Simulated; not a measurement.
# Ag2Mn2O4, r2SCAN +U: a self-consistent calculation at fixed positions

Program: an electronic-structure code (development build), plane waves with its own PAW datasets. The cell is a known structure type with other elements put in, at an estimated volume. It was generated, and needn't be a real material.

## Input

Lengths are in Å, energies in eV and positions fractional. Keys for the starting density, mixing and convergence are left out.

```yaml
crystal:
  lattice:
    - [2.808464, 0.0, 0.0]
    - [-1.404232, 2.432204, 0.0]
    - [0.0, 0.0, 11.034851]
  atoms:
    - { symbol: Ag, position: [0.3333, 0.6667, 0.25], spin: 0.0 }
    - { symbol: Ag, position: [0.6666, 0.3333, 0.75], spin: 0.0 }
    - { symbol: Mn, position: [0.0, 0.0, 0.0], spin: 4.5 }
    - { symbol: Mn, position: [0.0, 0.0, 0.5], spin: -4.5 }
    - { symbol: O, position: [0.3333, 0.6667, 0.0765], spin: 0.0 }
    - { symbol: O, position: [0.6666, 0.3333, 0.5765], spin: 0.0 }
    - { symbol: O, position: [0.3333, 0.6667, 0.4235], spin: 0.0 }
    - { symbol: O, position: [0.6667, 0.3334, 0.9235], spin: 0.0 }
kpoints:
  mp_grid: { grid: [7, 7, 2], shift: [0.0, 0.0, 0.5] }
magnetization:
  spin_polarized: true
scf:
  occupations: { method: cold, width: 0.0227 }
hamiltonian:
  pseudopotentials: { kind: paw }
  xc: r2scan
  hubbard:
    projectors: all-electron-ortho-atomic
    sites: [{ species: Mn, l: d, u: 3.23, j: 0.65 }]
    double_counting: amf
basis:
  ecutwfc: 500
```

## Result

- Free energy: -25289.8398 eV per cell, -3161.2300 eV per atom (its zero depends on the PAW datasets)
- Energy extrapolated to zero smearing: -25289.8398 eV per cell
- Valence electrons: 92
- k-points at the start of the run: 49
- Spin: collinear
- Total spin moment of the cell: about 0.0 μB

Electrons near each atom are the smooth valence density's integral over a sphere (radii in Å: Ag 1.40, Mn 1.40, O 0.95). The spheres may overlap, only waves up to 11 Å⁻¹ are summed, and the values aren't ionic charges. The spin moments are the program's own, from other spheres that don't overlap.

| Atom | Electrons | Spin moment, μB |
|---|---|---|
| Ag 1 | 18.73 | 0.00 |
| Ag 2 | 18.73 | 0.00 |
| Mn 3 | 16.98 | 0.01 |
| Mn 4 | 16.98 | -0.01 |
| O 5 | 6.04 | 0.01 |
| O 6 | 6.05 | -0.01 |
| O 7 | 6.05 | -0.01 |
| O 8 | 6.04 | 0.01 |

Long-wave Fourier components of the smooth valence density, as its integral over the cell times exp(-iG·r), in electrons:

| h k l | d, Å | Re | Im |
|---|---|---|---|
| 0 0 2 | 5.517 | 5.69 | 0.00 |
| 0 0 4 | 2.759 | 37.6 | 0.00 |
| 0 1 0 | 2.432 | -0.26 | 0.00 |
| 1 0 0 | 2.432 | -0.32 | 0.00 |
| 1 -1 0 | 2.432 | -0.26 | -0.01 |
| 0 1 1 | 2.375 | 23.8 | 0.00 |
| 0 1 -1 | 2.375 | -23.8 | 0.00 |
| 1 0 1 | 2.375 | -23.8 | -0.01 |
| 1 0 -1 | 2.375 | 23.8 | 0.01 |
| 1 -1 1 | 2.375 | 23.8 | 0.01 |
| 1 -1 -1 | 2.375 | -23.8 | -0.01 |
| 0 1 2 | 2.226 | 22.2 | 0.00 |
| 0 1 -2 | 2.226 | 22.2 | 0.00 |
| 1 0 2 | 2.226 | 22.1 | 0.00 |

This state isn't known to be the ground state.
